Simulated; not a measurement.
# Fe2Si4, PBE +U: a self-consistent calculation at fixed positions

Program: an electronic-structure code (development build), plane waves with its own PAW datasets. The cell matches entry 9014404 of the Crystallography Open Database, at 0.992 times its volume per atom.

## Input

Lengths are in Å, energies in eV and positions fractional. Keys for the starting density, mixing and convergence are left out.

```yaml
crystal:
  lattice:
    - [2.68856497, 2.68856497, 0.0]
    - [2.68856497, -2.68856497, 0.0]
    - [0.0, 0.0, 5.13280559]
  atoms:
    - { symbol: Fe, position: [0.0, 0.5, 0.0], spin: 4, spin_axis: [1.0, 0.0, 0.0] }
    - { symbol: Fe, position: [0.5, 0.0, 0.0], spin: 4, spin_axis: [-0.5, 0.86602, 0.0] }
    - { symbol: Si, position: [0.0, 0.0, 0.2717] }
    - { symbol: Si, position: [0.5, 0.5, 0.2717] }
    - { symbol: Si, position: [0.0, 0.0, 0.7283] }
    - { symbol: Si, position: [0.5, 0.5, 0.7283] }
kpoints:
  mp_grid: { grid: [5, 5, 4], shift: [0.5, 0.5, 0.0] }
magnetization:
  noncollinear: true
  spin_orbit: false
scf:
  occupations: { method: fermi_dirac }
hamiltonian:
  pseudopotentials: { kind: paw }
  xc: pbe
  hubbard:
    projectors: all-electron-ortho-atomic
    sites: [{ species: Fe, l: d, u_eff: 1.48 }]
basis:
  ecutwfc: 420
```

## Result

- Free energy: -11503.6932 eV per cell, -1917.2822 eV per atom (its zero depends on the PAW datasets)
- Energy extrapolated to zero smearing: -11503.6624 eV per cell
- Valence electrons: 48
- k-points at the start of the run: 39
- Spin: spinor wavefunctions
- Total spin moment of the cell: about (0.1, 0.3, 0.0) μB

Electrons near each atom are the smooth valence density's integral over a sphere (radii in Å: Fe 1.40, Si 1.40). The spheres may overlap, only waves up to 11 Å⁻¹ are summed, and the values aren't ionic charges. The spin moments are the program's own, under a smooth weight round each atom that overlaps its neighbours', so an atom can show some of a neighbour's spin and they needn't add up to the total.

| Atom | Electrons | Spin moment (x, y, z), μB |
|---|---|---|
| Fe 1 | 16.73 | 0.08, 0.14, 0.00 |
| Fe 2 | 16.73 | 0.08, 0.14, 0.00 |
| Si 3 | 3.84 | 0.00, 0.00, 0.00 |
| Si 4 | 3.84 | 0.00, 0.00, 0.00 |
| Si 5 | 3.84 | 0.00, 0.00, 0.00 |
| Si 6 | 3.84 | 0.00, 0.00, 0.00 |

Eigenvalues of the Hubbard occupation matrices (spin and orbital together):

- Fe 1 3d: 0.50 0.63 0.72 0.75 0.75 0.76 0.76 0.76 0.82 0.82
- Fe 2 3d: 0.50 0.63 0.72 0.75 0.75 0.76 0.76 0.76 0.82 0.82

Long-wave Fourier components of the smooth valence density, as its integral over the cell times exp(-iG·r), in electrons:

| h k l | d, Å | Re | Im |
|---|---|---|---|
| 0 0 1 | 5.133 | 26.9 | 0.00 |
| 1 1 0 | 2.689 | -18.6 | 0.00 |
| 1 -1 0 | 2.689 | -18.6 | 0.00 |
| 0 0 2 | 2.566 | 18.5 | 0.00 |
| 1 1 1 | 2.382 | -19.9 | 0.00 |
| 1 1 -1 | 2.382 | -19.9 | 0.00 |
| 1 -1 1 | 2.382 | -19.9 | 0.00 |
| 1 -1 -1 | 2.382 | -19.9 | 0.00 |
| 0 2 0 | 1.901 | 15.9 | 0.00 |
| 2 0 0 | 1.901 | 15.9 | 0.00 |
| 1 1 2 | 1.856 | -15.0 | 0.00 |
| 1 1 -2 | 1.856 | -15.0 | 0.00 |
| 1 -1 2 | 1.856 | -15.0 | 0.00 |
| 1 -1 -2 | 1.856 | -15.0 | 0.00 |

This state isn't known to be the ground state.
